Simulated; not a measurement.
# Co3S2Ge2, r2SCAN: a self-consistent calculation at fixed positions

Program: an electronic-structure code (development build), plane waves with its own PAW datasets. The cell is a known structure type with other elements put in, then strained and with its atoms displaced. It was generated, and needn't be a real material.

## Input

Lengths are in Å, energies in eV and positions fractional. Keys for the starting density, mixing and convergence are left out.

```yaml
crystal:
  lattice:
    - [2.601899, 4.49662, -0.096525]
    - [-2.601201, 4.496217, 0.001446]
    - [-0.080253, -3.042445, 4.193372]
  atoms:
    - { symbol: Co, position: [0.007127, 0.969393, 0.48825] }
    - { symbol: Co, position: [0.49289, 0.019686, 0.513618] }
    - { symbol: Co, position: [0.001722, 0.523587, 0.515305] }
    - { symbol: S, position: [0.287335, 0.274486, 0.849272] }
    - { symbol: S, position: [0.720896, 0.716601, 0.164817] }
    - { symbol: Ge, position: [0.496711, 0.506401, 0.512649] }
    - { symbol: Ge, position: [0.995071, 0.011506, 0.005329] }
kpoints:
  mp_grid: { grid: [4, 4, 4], shift: [0.0, 0.5, 0.5] }
magnetization:
  spin_polarized: false
scf:
  occupations: { method: fermi_dirac }
  lower_state_search: "off"
hamiltonian:
  pseudopotentials: { kind: paw }
  xc: r2scan
basis:
  ecutwfc: 500
```

## Result

- Free energy: -25812.6599 eV per cell, -3687.5228 eV per atom (its zero depends on the PAW datasets)
- Energy extrapolated to zero smearing: -25812.5808 eV per cell
- Valence electrons: 91
- k-points at the start of the run: 32
- Spin: not polarised

Electrons near each atom are the smooth valence density's integral over a sphere (radii in Å: Co 1.39, S 1.32, Ge 1.40). The spheres may overlap, only waves up to 11 Å⁻¹ are summed, and the values aren't ionic charges.

| Atom | Electrons |
|---|---|
| Co 1 | 17.57 |
| Co 2 | 17.42 |
| Co 3 | 17.54 |
| S 4 | 5.82 |
| S 5 | 6.05 |
| Ge 6 | 12.86 |
| Ge 7 | 12.87 |

Long-wave Fourier components of the smooth valence density, as its integral over the cell times exp(-iG·r), in electrons:

| h k l | d, Å | Re | Im |
|---|---|---|---|
| 0 1 0 | 4.266 | 12.8 | 2.75 |
| 1 1 -1 | 4.258 | 13.1 | -2.72 |
| 1 0 0 | 4.176 | 12.8 | -1.31 |
| 0 0 1 | 4.159 | -38.8 | 1.88 |
| 1 0 -1 | 3.728 | 1.02 | 3.92 |
| 0 1 -1 | 3.613 | 1.33 | -2.27 |
| 1 1 0 | 3.611 | 1.28 | 4.69 |
| 1 -1 0 | 2.600 | 9.71 | -5.13 |
| 1 2 -1 | 2.597 | 10.4 | -2.24 |
| 2 1 -1 | 2.596 | 9.76 | -0.81 |
| 0 1 1 | 2.591 | 8.99 | -5.50 |
| 1 1 -2 | 2.589 | 8.71 | 0.27 |
| 1 0 1 | 2.513 | 8.39 | -0.31 |
| 1 -1 -1 | 2.243 | 11.8 | 8.33 |

This state isn't known to be the ground state.
